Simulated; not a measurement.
# Cu4H4Sn4F4, r2SCAN: a self-consistent calculation at fixed positions

Program: an electronic-structure code (development build), plane waves with its own PAW datasets. The cell is a known structure type with other elements put in, at an estimated volume. It was generated, and needn't be a real material.

## Input

Lengths are in Å, energies in eV and positions fractional. Keys for the starting density, mixing and convergence are left out.

```yaml
crystal:
  lattice:
    - [6.604304, 0.0, 0.0]
    - [0.0, 7.706542, 0.0]
    - [0.0, 0.0, 4.01295]
  atoms:
    - { symbol: Cu, position: [0.7868, 0.8999, 0.233] }
    - { symbol: Cu, position: [0.2132, 0.1001, 0.733] }
    - { symbol: Cu, position: [0.7132, 0.3999, 0.733] }
    - { symbol: Cu, position: [0.2868, 0.6001, 0.233] }
    - { symbol: H, position: [0.4325, 0.0757, 0.768] }
    - { symbol: H, position: [0.5675, 0.9243, 0.268] }
    - { symbol: H, position: [0.0675, 0.5757, 0.268] }
    - { symbol: H, position: [0.9325, 0.4243, 0.768] }
    - { symbol: Sn, position: [0.6729, 0.5753, 0.259] }
    - { symbol: Sn, position: [0.3271, 0.4247, 0.759] }
    - { symbol: Sn, position: [0.8271, 0.0753, 0.759] }
    - { symbol: Sn, position: [0.1729, 0.9247, 0.259] }
    - { symbol: F, position: [0.01, 0.3063, 0.211] }
    - { symbol: F, position: [0.99, 0.6937, 0.711] }
    - { symbol: F, position: [0.49, 0.8063, 0.711] }
    - { symbol: F, position: [0.51, 0.1937, 0.211] }
kpoints:
  mp_grid: { grid: [3, 3, 5], shift: [0.0, 0.0, 0.5] }
magnetization:
  spin_polarized: false
scf:
  occupations: { method: fermi_dirac }
  lower_state_search: "off"
hamiltonian:
  pseudopotentials: { kind: paw }
  xc: r2scan
basis:
  ecutwfc: 500
```

## Result

- Free energy: -53970.5386 eV per cell, -3373.1587 eV per atom (its zero depends on the PAW datasets)
- Energy extrapolated to zero smearing: -53970.4406 eV per cell
- Valence electrons: 164
- k-points at the start of the run: 12
- Spin: not polarised

Electrons near each atom are the smooth valence density's integral over a sphere (radii in Å: Cu 1.40, H 0.66, Sn 1.40, F 0.96). The spheres may overlap, only waves up to 11 Å⁻¹ are summed, and the values aren't ionic charges.

| Atom | Electrons |
|---|---|
| Cu 1 | 18.96 |
| Cu 2 | 18.96 |
| Cu 3 | 18.96 |
| Cu 4 | 18.96 |
| H 5 | 0.64 |
| H 6 | 0.64 |
| H 7 | 0.64 |
| H 8 | 0.64 |
| Sn 9 | 12.28 |
| Sn 10 | 12.28 |
| Sn 11 | 12.28 |
| Sn 12 | 12.28 |
| F 13 | 6.63 |
| F 14 | 6.63 |
| F 15 | 6.63 |
| F 16 | 6.63 |

Long-wave Fourier components of the smooth valence density, as its integral over the cell times exp(-iG·r), in electrons:

| h k l | d, Å | Re | Im |
|---|---|---|---|
| 1 1 0 | 5.015 | 19.2 | 0.00 |
| 1 -1 0 | 5.015 | 19.2 | 0.00 |
| 0 2 0 | 3.853 | 25.7 | 0.00 |
| 0 1 1 | 3.559 | 32.7 | -2.49 |
| 0 1 -1 | 3.559 | -32.7 | -2.49 |
| 1 2 0 | 3.328 | -31.0 | 0.00 |
| 1 -2 0 | 3.328 | 31.0 | 0.00 |
| 2 0 0 | 3.302 | -49.1 | 0.00 |
| 1 1 1 | 3.133 | 21.7 | 6.53 |
| 1 1 -1 | 3.133 | -21.7 | 6.53 |
| 1 -1 1 | 3.133 | 21.7 | 6.53 |
| 1 -1 -1 | 3.133 | -21.7 | 6.53 |
| 2 1 0 | 3.035 | -4.60 | 0.00 |
| 2 -1 0 | 3.035 | 4.60 | 0.00 |

This state isn't known to be the ground state.
